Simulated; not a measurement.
# Na4Mg2Sn2Ge, a composed functional: a self-consistent calculation at fixed positions

Program: an electronic-structure code (development build), plane waves with its own PAW datasets. The cell is a crystal's, with a point defect. It was generated, and needn't be a real material.

## Input

Lengths are in Å, energies in eV and positions fractional. Keys for the starting density, mixing and convergence are left out.

```yaml
crystal:
  lattice:
    - [5.10018, 0.058758, 0.109306]
    - [-2.499204, 4.58237, -0.01019]
    - [0.218564, 0.10266, 10.630058]
  atoms:
    - { symbol: Na, position: [0.341003, 0.667901, 0.584809] }
    - { symbol: Na, position: [0.646466, 0.325413, 0.073851] }
    - { symbol: Na, position: [0.339832, 0.668088, 0.924028] }
    - { symbol: Na, position: [0.665416, 0.342736, 0.42012] }
    - { symbol: Mg, position: [0.998068, 0.987221, 0.247214] }
    - { symbol: Mg, position: [0.024218, 0.015834, 0.756819] }
    - { symbol: Sn, position: [0.321529, 0.649459, 0.250567] }
    - { symbol: Sn, position: [0.669816, 0.342855, 0.757097] }
    - { symbol: Ge, position: [0.063415, 0.912554, 0.992555] }
kpoints:
  mp_grid: { grid: [4, 4, 2], shift: [0.0, 0.0, 0.5] }
magnetization:
  spin_polarized: false
scf:
  occupations: { method: fermi_dirac }
  lower_state_search: "off"
hamiltonian:
  pseudopotentials: { kind: paw }
  xc: { exchange: b88, correlation: pbe }
basis:
  ecutwfc: 420
```

## Result

- Free energy: -26199.6216 eV per cell, -2911.0691 eV per atom (its zero depends on the PAW datasets)
- Energy extrapolated to zero smearing: -26199.5603 eV per cell
- Valence electrons: 98
- k-points at the start of the run: 16
- Spin: not polarised

Electrons near each atom are the smooth valence density's integral over a sphere (radii in Å: Na 1.40, Mg 1.40, Sn 1.40, Ge 1.40). The spheres may overlap, only waves up to 11 Å⁻¹ are summed, and the values aren't ionic charges.

| Atom | Electrons |
|---|---|
| Na 1 | 8.22 |
| Na 2 | 8.29 |
| Na 3 | 8.40 |
| Na 4 | 8.22 |
| Mg 5 | 8.83 |
| Mg 6 | 8.89 |
| Sn 7 | 12.21 |
| Sn 8 | 12.22 |
| Ge 9 | 12.81 |

Long-wave Fourier components of the smooth valence density, as its integral over the cell times exp(-iG·r), in electrons:

| h k l | d, Å | Re | Im |
|---|---|---|---|
| 0 0 1 | 10.621 | 15.1 | 0.94 |
| 0 0 2 | 5.311 | -10.7 | 2.57 |
| 0 1 0 | 4.610 | -1.02 | 5.82 |
| 1 0 0 | 4.502 | 0.73 | -6.18 |
| 1 -1 0 | 4.419 | -0.49 | -10.7 |
| 0 1 1 | 4.258 | 16.5 | 6.03 |
| 1 0 1 | 4.215 | 4.86 | -4.69 |
| 0 1 -1 | 4.201 | 4.43 | 4.39 |
| 1 -1 1 | 4.120 | 12.7 | -9.59 |
| 1 0 -1 | 4.079 | 14.7 | -4.35 |
| 1 -1 -1 | 4.041 | 0.89 | -9.54 |
| 0 0 3 | 3.541 | 9.97 | 1.67 |
| 1 0 2 | 3.515 | -6.40 | -0.89 |
| 0 1 2 | 3.514 | -2.68 | 5.71 |

This state isn't known to be the ground state.
